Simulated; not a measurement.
# ThCs2Cl6, PBE: a self-consistent calculation at fixed positions

Program: an electronic-structure code (development build), plane waves with its own PAW datasets. The cell is a known structure type with other elements put in, at an estimated volume. It was generated, and needn't be a real material.

## Input

Lengths are in Å, energies in eV and positions fractional. Keys for the starting density, mixing and convergence are left out.

```yaml
crystal:
  lattice:
    - [0.0, 5.294382, 5.294382]
    - [5.294382, 0.0, 5.294382]
    - [5.294382, 5.294382, 0.0]
  atoms:
    - { symbol: Th, position: [0.0, 0.0, 0.0] }
    - { symbol: Cs, position: [0.25, 0.25, 0.25] }
    - { symbol: Cs, position: [0.75, 0.75, 0.75] }
    - { symbol: Cl, position: [0.2312, 0.7688, 0.7688] }
    - { symbol: Cl, position: [0.7688, 0.2312, 0.7688] }
    - { symbol: Cl, position: [0.7688, 0.2312, 0.2312] }
    - { symbol: Cl, position: [0.2312, 0.7688, 0.2312] }
    - { symbol: Cl, position: [0.7688, 0.7688, 0.2312] }
    - { symbol: Cl, position: [0.2312, 0.2312, 0.7688] }
kpoints:
  mp_grid: { grid: [3, 3, 3], shift: [0.0, 0.0, 0.0] }
magnetization:
  spin_polarized: false
scf:
  occupations: { method: fermi_dirac }
  lower_state_search: "off"
hamiltonian:
  pseudopotentials: { kind: paw }
  xc: pbe
basis:
  ecutwfc: 420
```

## Result

- Free energy: -31069.3116 eV per cell, -3452.1457 eV per atom (its zero depends on the PAW datasets)
- Energy extrapolated to zero smearing: -31069.3116 eV per cell
- Valence electrons: 72
- k-points at the start of the run: 4
- Spin: not polarised

Electrons near each atom are the smooth valence density's integral over a sphere (radii in Å: Th 1.40, Cs 1.40, Cl 1.28). The spheres may overlap, only waves up to 11 Å⁻¹ are summed, and the values aren't ionic charges.

| Atom | Electrons |
|---|---|
| Th 1 | 9.12 |
| Cs 2 | 6.68 |
| Cs 3 | 6.68 |
| Cl 4 | 6.35 |
| Cl 5 | 6.35 |
| Cl 6 | 6.35 |
| Cl 7 | 6.35 |
| Cl 8 | 6.35 |
| Cl 9 | 6.35 |

Long-wave Fourier components of the smooth valence density, as the integral over the cell of the density times exp(-iG·r), in electrons:

| h k l | d, Å | Re | Im |
|---|---|---|---|
| 0 0 1 | 6.113 | 13.0 | 0.00 |
| 0 1 0 | 6.113 | 13.0 | 0.00 |
| 1 0 0 | 6.113 | 13.0 | 0.00 |
| 1 1 1 | 6.113 | 13.0 | 0.00 |
| 0 1 1 | 5.294 | 7.79 | 0.00 |
| 1 0 1 | 5.294 | 7.79 | 0.00 |
| 1 1 0 | 5.294 | 7.79 | 0.00 |
| 0 1 -1 | 3.744 | 5.69 | 0.00 |
| 1 0 -1 | 3.744 | 5.69 | 0.00 |
| 1 1 2 | 3.744 | 5.69 | 0.00 |
| 1 2 1 | 3.744 | 5.69 | 0.00 |
| 1 -1 0 | 3.744 | 5.69 | 0.00 |
| 2 1 1 | 3.744 | 5.69 | 0.00 |
| 1 1 -1 | 3.193 | 3.54 | 0.00 |

This state isn't known to be the ground state.
